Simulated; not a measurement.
# Sc2Si4, r2SCAN: a self-consistent calculation at fixed positions

Program: an electronic-structure code (development build), plane waves with its own PAW datasets. The cell is strained, with displaced atoms. It was generated, and needn't be a real material.

## Input

Lengths are in Å, energies in eV and positions fractional. Keys for the starting density, mixing and convergence are left out.

```yaml
crystal:
  lattice:
    - [3.598022, 0.000268, -3.801177]
    - [-1.789741, 3.088408, 0.008532]
    - [3.572507, 0.006409, 3.77709]
  atoms:
    - { symbol: Sc, position: [0.023535, 0.977709, 0.975012] }
    - { symbol: Sc, position: [0.495734, 0.954627, 0.504191] }
    - { symbol: Si, position: [0.459366, 0.689912, 0.94549] }
    - { symbol: Si, position: [0.924323, 0.650802, 0.41306] }
    - { symbol: Si, position: [0.12534, 0.401176, 0.617426] }
    - { symbol: Si, position: [0.575908, 0.329086, 0.102882] }
kpoints:
  mp_grid: { grid: [4, 6, 4], shift: [0.5, 0.5, 0.0] }
magnetization:
  spin_polarized: false
scf:
  occupations: { method: fermi_dirac }
  lower_state_search: "off"
hamiltonian:
  pseudopotentials: { kind: paw }
  xc: r2scan
basis:
  ecutwfc: 500
```

## Result

- Free energy: -6835.8668 eV per cell, -1139.3111 eV per atom (its zero depends on the PAW datasets)
- Energy extrapolated to zero smearing: -6835.8171 eV per cell
- Valence electrons: 38
- k-points at the start of the run: 48
- Spin: not polarised

Electrons near each atom are the smooth valence density's integral over a sphere (radii in Å: Sc 1.40, Si 1.40). The spheres may overlap, only waves up to 11 Å⁻¹ are summed, and the values aren't ionic charges.

| Atom | Electrons |
|---|---|
| Sc 1 | 9.88 |
| Sc 2 | 9.89 |
| Si 3 | 4.69 |
| Si 4 | 4.30 |
| Si 5 | 4.40 |
| Si 6 | 4.68 |

Long-wave Fourier components of the smooth valence density, as its integral over the cell times exp(-iG·r), in electrons:

| h k l | d, Å | Re | Im |
|---|---|---|---|
| 1 0 0 | 4.814 | -0.78 | -1.65 |
| 0 0 1 | 4.790 | 0.28 | 1.32 |
| 1 0 -1 | 3.789 | 7.31 | -1.83 |
| 1 -1 0 | 3.235 | -0.33 | -0.21 |
| 0 1 -1 | 3.223 | 0.94 | -2.24 |
| 1 0 1 | 3.104 | 10.8 | 0.74 |
| 1 -1 1 | 3.099 | 10.6 | -2.41 |
| 0 1 0 | 3.090 | 9.88 | 3.19 |
| 2 0 0 | 2.407 | 11.0 | -1.48 |
| 2 -1 0 | 2.406 | 10.3 | -3.44 |
| 1 -1 -1 | 2.397 | 10.7 | -3.23 |
| 0 0 2 | 2.395 | 10.6 | 1.09 |
| 1 1 -1 | 2.393 | 10.7 | 0.68 |
| 0 1 -2 | 2.391 | 10.6 | 0.91 |

This state isn't known to be the ground state.
